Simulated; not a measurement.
# Pt4La4Br4, PBE: a self-consistent calculation at fixed positions

Program: an electronic-structure code (development build), plane waves with its own PAW datasets. The cell is a known structure type with other elements put in, then strained and with its atoms displaced. It was generated, and needn't be a real material.

## Input

Lengths are in Å, energies in eV and positions fractional. Keys for the starting density, mixing and convergence are left out.

```yaml
crystal:
  lattice:
    - [7.765184, -0.118545, 0.073636]
    - [-0.073085, 4.822799, 0.056882]
    - [0.078411, 0.098247, 7.706696]
  atoms:
    - { symbol: Pt, position: [0.701616, 0.287245, 0.60082] }
    - { symbol: Pt, position: [0.805922, 0.768777, 0.083121] }
    - { symbol: Pt, position: [0.203423, 0.244049, 0.911355] }
    - { symbol: Pt, position: [0.294144, 0.755042, 0.427461] }
    - { symbol: La, position: [0.500409, 0.26441, 0.191823] }
    - { symbol: La, position: [0.005056, 0.775774, 0.697366] }
    - { symbol: La, position: [0.99981, 0.25269, 0.308678] }
    - { symbol: La, position: [0.508396, 0.763358, 0.81552] }
    - { symbol: Br, position: [0.82212, 0.256841, 0.918663] }
    - { symbol: Br, position: [0.672838, 0.740141, 0.422529] }
    - { symbol: Br, position: [0.316761, 0.257737, 0.584177] }
    - { symbol: Br, position: [0.180381, 0.755209, 0.089654] }
kpoints:
  mp_grid: { grid: [3, 4, 3], shift: [0.5, 0.5, 0.0] }
magnetization:
  spin_polarized: false
scf:
  occupations: { method: fermi_dirac }
  lower_state_search: "off"
hamiltonian:
  pseudopotentials: { kind: paw }
  xc: pbe
basis:
  ecutwfc: 420
```

## Result

- Free energy: -86231.9964 eV per cell, -7185.9997 eV per atom (its zero depends on the PAW datasets)
- Energy extrapolated to zero smearing: -86231.8724 eV per cell
- Valence electrons: 144
- k-points at the start of the run: 18
- Spin: not polarised

Electrons near each atom are the smooth valence density's integral over a sphere (radii in Å: Pt 1.40, La 1.40, Br 1.40). The spheres may overlap, only waves up to 11 Å⁻¹ are summed, and the values aren't ionic charges.

| Atom | Electrons |
|---|---|
| Pt 1 | 16.97 |
| Pt 2 | 16.96 |
| Pt 3 | 16.96 |
| Pt 4 | 16.96 |
| La 5 | 8.16 |
| La 6 | 8.19 |
| La 7 | 8.17 |
| La 8 | 8.18 |
| Br 9 | 6.21 |
| Br 10 | 6.17 |
| Br 11 | 6.19 |
| Br 12 | 6.16 |

Long-wave Fourier components of the smooth valence density, as its integral over the cell times exp(-iG·r), in electrons:

| h k l | d, Å | Re | Im |
|---|---|---|---|
| 1 0 0 | 7.761 | 0.93 | -0.43 |
| 0 0 1 | 7.704 | 0.68 | 2.93 |
| 1 0 1 | 5.524 | 12.1 | 0.91 |
| 1 0 -1 | 5.413 | 13.3 | 2.77 |
| 0 1 0 | 4.820 | -0.27 | 0.24 |
| 1 -1 0 | 4.152 | 2.71 | -3.36 |
| 0 1 1 | 4.133 | 17.9 | -1.79 |
| 0 1 -1 | 4.041 | -9.84 | -0.35 |
| 1 1 0 | 4.039 | 2.51 | -2.14 |
| 2 0 0 | 3.881 | -30.9 | -0.65 |
| 0 0 2 | 3.852 | 15.8 | -1.41 |
| 1 -1 -1 | 3.672 | 27.4 | 2.68 |
| 1 -1 1 | 3.639 | 31.2 | 2.06 |
| 1 1 1 | 3.625 | -27.6 | 5.17 |

This state isn't known to be the ground state.
